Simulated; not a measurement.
# Eu2Zn2, a composed functional: a self-consistent calculation at fixed positions

Program: an electronic-structure code (development build), plane waves with its own PAW datasets. The cell is disordered. It was generated, and needn't be a real material.

## Input

Lengths are in Å, energies in eV and positions fractional. Keys for the starting density, mixing and convergence are left out.

```yaml
crystal:
  lattice:
    - [5.220263, 1.294978, -0.028136]
    - [-0.327456, 5.248961, 0.077102]
    - [-0.283948, -0.011338, 4.19095]
  atoms:
    - { symbol: Eu, position: [0.58372, 0.04229, 0.159351] }
    - { symbol: Eu, position: [0.079236, 0.121688, 0.641829] }
    - { symbol: Zn, position: [0.812653, 0.662681, 0.692422] }
    - { symbol: Zn, position: [0.254192, 0.578543, 0.066626] }
kpoints:
  mp_grid: { grid: [4, 4, 4], shift: [0.0, 0.5, 0.0] }
magnetization:
  spin_polarized: false
scf:
  occupations: { method: fermi_dirac, width: 0.0239 }
  lower_state_search: "off"
hamiltonian:
  pseudopotentials: { kind: paw }
  xc: { exchange: { pbe: 0.37, slater: 0.63 }, correlation: pbe }
basis:
  ecutwfc: 420
```

## Result

- Free energy: -23677.9602 eV per cell, -5919.4900 eV per atom (its zero depends on the PAW datasets)
- Energy extrapolated to zero smearing: -23677.8650 eV per cell
- Valence electrons: 58
- k-points at the start of the run: 32
- Spin: not polarised

Electrons near each atom are the smooth valence density's integral over a sphere (radii in Å: Eu 1.40, Zn 1.40). The spheres may overlap, only waves up to 11 Å⁻¹ are summed, and the values aren't ionic charges.

| Atom | Electrons |
|---|---|
| Eu 1 | 14.76 |
| Eu 2 | 14.77 |
| Zn 3 | 11.11 |
| Zn 4 | 11.01 |

Long-wave Fourier components of the smooth valence density, as its integral over the cell times exp(-iG·r), in electrons:

| h k l | d, Å | Re | Im |
|---|---|---|---|
| 1 0 0 | 5.276 | 3.94 | -0.48 |
| 0 1 0 | 5.172 | 8.15 | 0.98 |
| 0 0 1 | 4.188 | 4.42 | 4.43 |
| 1 1 0 | 4.082 | -9.57 | 4.06 |
| 1 0 -1 | 3.408 | -9.23 | -23.4 |
| 1 -1 0 | 3.398 | 1.29 | 6.30 |
| 0 1 1 | 3.303 | -6.87 | 0.42 |
| 0 1 -1 | 3.209 | -2.64 | 7.71 |
| 1 0 1 | 3.166 | -14.6 | 12.2 |
| 1 1 -1 | 2.976 | -15.6 | 17.9 |
| 1 1 1 | 2.873 | 17.6 | 14.3 |
| 1 -1 -1 | 2.731 | -23.7 | -11.1 |
| 2 0 0 | 2.638 | -4.40 | -8.55 |
| 0 2 0 | 2.586 | 8.35 | -25.6 |

This state isn't known to be the ground state.
